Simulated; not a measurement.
# Hf4Si4Pd4, PBE: a self-consistent calculation at fixed positions

Program: an electronic-structure code (development build), plane waves with its own PAW datasets. The cell is strained, with displaced atoms. It was generated, and needn't be a real material.

## Input

Lengths are in Å, energies in eV and positions fractional. Keys for the starting density, mixing and convergence are left out.

```yaml
crystal:
  lattice:
    - [6.536414, 0.144907, 0.170415]
    - [0.085445, 3.782106, 0.012483]
    - [0.196223, 0.024377, 7.269459]
  atoms:
    - { symbol: Hf, position: [0.023281, 0.256208, 0.174408] }
    - { symbol: Hf, position: [0.48831, 0.732245, 0.686798] }
    - { symbol: Hf, position: [0.532639, 0.249497, 0.300735] }
    - { symbol: Hf, position: [0.967945, 0.756474, 0.810507] }
    - { symbol: Si, position: [0.764618, 0.26161, 0.625326] }
    - { symbol: Si, position: [0.727402, 0.767399, 0.117013] }
    - { symbol: Si, position: [0.260438, 0.238873, 0.857482] }
    - { symbol: Si, position: [0.225935, 0.775928, 0.361141] }
    - { symbol: Pd, position: [0.130826, 0.251639, 0.560418] }
    - { symbol: Pd, position: [0.357322, 0.763758, 0.076725] }
    - { symbol: Pd, position: [0.645186, 0.241919, 0.946106] }
    - { symbol: Pd, position: [0.878581, 0.704259, 0.426387] }
kpoints:
  mp_grid: { grid: [3, 5, 3], shift: [0.5, 0.0, 0.5] }
magnetization:
  spin_polarized: false
scf:
  occupations: { method: fermi_dirac }
  lower_state_search: "off"
hamiltonian:
  pseudopotentials: { kind: paw }
  xc: pbe
basis:
  ecutwfc: 420
```

## Result

- Free energy: -93328.3007 eV per cell, -7777.3584 eV per atom (its zero depends on the PAW datasets)
- Energy extrapolated to zero smearing: -93328.2575 eV per cell
- Valence electrons: 192
- k-points at the start of the run: 23
- Spin: not polarised

Electrons near each atom are the smooth valence density's integral over a sphere (radii in Å: Hf 1.40, Si 1.40, Pd 1.40). The spheres may overlap, only waves up to 11 Å⁻¹ are summed, and the values aren't ionic charges.

| Atom | Electrons |
|---|---|
| Hf 1 | 24.19 |
| Hf 2 | 24.14 |
| Hf 3 | 24.20 |
| Hf 4 | 24.18 |
| Si 5 | 4.11 |
| Si 6 | 4.26 |
| Si 7 | 3.93 |
| Si 8 | 4.27 |
| Pd 9 | 17.86 |
| Pd 10 | 17.86 |
| Pd 11 | 17.90 |
| Pd 12 | 17.88 |

Long-wave Fourier components of the smooth valence density, as the integral over the cell of the density times exp(-iG·r), in electrons:

| h k l | d, Å | Re | Im |
|---|---|---|---|
| 0 0 1 | 7.262 | 3.23 | -2.98 |
| 1 0 0 | 6.525 | 2.67 | 3.82 |
| 1 0 1 | 4.986 | -5.99 | 2.39 |
| 1 0 -1 | 4.731 | -1.99 | 0.14 |
| 0 1 0 | 3.779 | -3.75 | -0.72 |
| 0 0 2 | 3.631 | -19.8 | -5.95 |
| 0 1 1 | 3.359 | -38.5 | -2.18 |
| 0 1 -1 | 3.346 | 49.9 | -2.85 |
| 1 1 0 | 3.335 | -0.87 | -3.00 |
| 2 0 0 | 3.262 | 57.8 | -3.01 |
| 1 0 2 | 3.246 | -24.6 | 1.36 |
| 1 -1 0 | 3.209 | -2.50 | -2.14 |
| 1 0 -2 | 3.104 | 33.6 | -4.83 |
| 1 1 1 | 3.067 | 25.4 | 2.19 |

This state isn't known to be the ground state.
